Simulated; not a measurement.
# O8MoSrFe4, a composed functional: a self-consistent calculation at fixed positions

Program: an electronic-structure code (development build), plane waves with its own PAW datasets. The cell is a slab in vacuum. It was generated, and needn't be a real material.

## Input

Lengths are in Å, energies in eV and positions fractional. Keys for the starting density, mixing and convergence are left out.

```yaml
crystal:
  lattice:
    - [7.693777, 0.0, 0.0]
    - [0.023781, -5.126706, 0.0]
    - [0.0, 0.0, 20.05717349]
  atoms:
    - { symbol: O, position: [0.002637, 0.591744, 0.42669668] }
    - { symbol: O, position: [0.992978, 0.081285, 0.49407887] }
    - { symbol: Mo, position: [0.990515, 0.58863, 0.57298686] }
    - { symbol: O, position: [0.294811, 0.89896, 0.42896562] }
    - { symbol: O, position: [0.295719, 0.926959, 0.57621147] }
    - { symbol: O, position: [0.297921, 0.401814, 0.49563549] }
    - { symbol: O, position: [0.680732, 0.220961, 0.57138055] }
    - { symbol: O, position: [0.707461, 0.753162, 0.49767822] }
    - { symbol: O, position: [0.70206, 0.270431, 0.42816075] }
    - { symbol: Sr, position: [0.480464, 0.599287, 0.56867575] }
    - { symbol: Fe, position: [0.220594, 0.576292, 0.42462653] }
    - { symbol: Fe, position: [0.771256, 0.585877, 0.42378853] }
    - { symbol: Fe, position: [0.772757, 0.078551, 0.49418455] }
    - { symbol: Fe, position: [0.219151, 0.094465, 0.49720867] }
kpoints:
  mp_grid: { grid: [3, 4, 1], shift: [0.5, 0.5, 0.0] }
magnetization:
  spin_polarized: false
scf:
  occupations: { method: fermi_dirac }
  lower_state_search: "off"
hamiltonian:
  pseudopotentials: { kind: paw }
  xc: { exchange: { rpw86: 0.86, pbe: 0.14 }, correlation: lda }
efield:
  axis: 3
  dipole_correction: true
  amplitude: -0.046
basis:
  ecutwfc: 420
```

## Result

- Free energy: -31410.4436 eV per cell, -2243.6031 eV per atom (its zero depends on the PAW datasets)
- Energy extrapolated to zero smearing: -31410.0333 eV per cell
- Valence electrons: 136
- k-points at the start of the run: 6
- Spin: not polarised

Electrons near each atom are the smooth valence density's integral over a sphere (radii in Å: O 0.95, Mo 1.40, Sr 1.40, Fe 1.40). The spheres may overlap, only waves up to 11 Å⁻¹ are summed, and the values aren't ionic charges.

| Atom | Electrons |
|---|---|
| O 1 | 5.74 |
| O 2 | 5.77 |
| Mo 3 | 12.04 |
| O 4 | 5.67 |
| O 5 | 5.59 |
| O 6 | 5.83 |
| O 7 | 5.55 |
| O 8 | 5.78 |
| O 9 | 5.73 |
| Sr 10 | 8.21 |
| Fe 11 | 17.06 |
| Fe 12 | 16.88 |
| Fe 13 | 17.59 |
| Fe 14 | 17.37 |

Long-wave Fourier components of the smooth valence density, as its integral over the cell times exp(-iG·r), in electrons:

| h k l | d, Å | Re | Im |
|---|---|---|---|
| 0 0 1 | 20.057 | -126 | -8.19 |
| 0 0 2 | 10.029 | 97.9 | 14.7 |
| 1 0 0 | 7.694 | 14.6 | -0.19 |
| 1 0 1 | 7.183 | -12.9 | -3.24 |
| 1 0 -1 | 7.183 | -14.3 | 3.46 |
| 0 0 3 | 6.686 | -60.6 | -18.3 |
| 1 0 2 | 6.104 | 9.74 | 6.12 |
| 1 0 -2 | 6.104 | 12.0 | -5.92 |
| 0 1 0 | 5.127 | -9.90 | 6.52 |
| 1 0 3 | 5.046 | -6.08 | -7.80 |
| 1 0 -3 | 5.046 | -8.51 | 7.09 |
| 0 0 4 | 5.014 | 23.6 | 18.3 |
| 0 1 1 | 4.967 | 9.27 | 2.87 |
| 0 1 -1 | 4.967 | 3.21 | -11.2 |

This state isn't known to be the ground state.
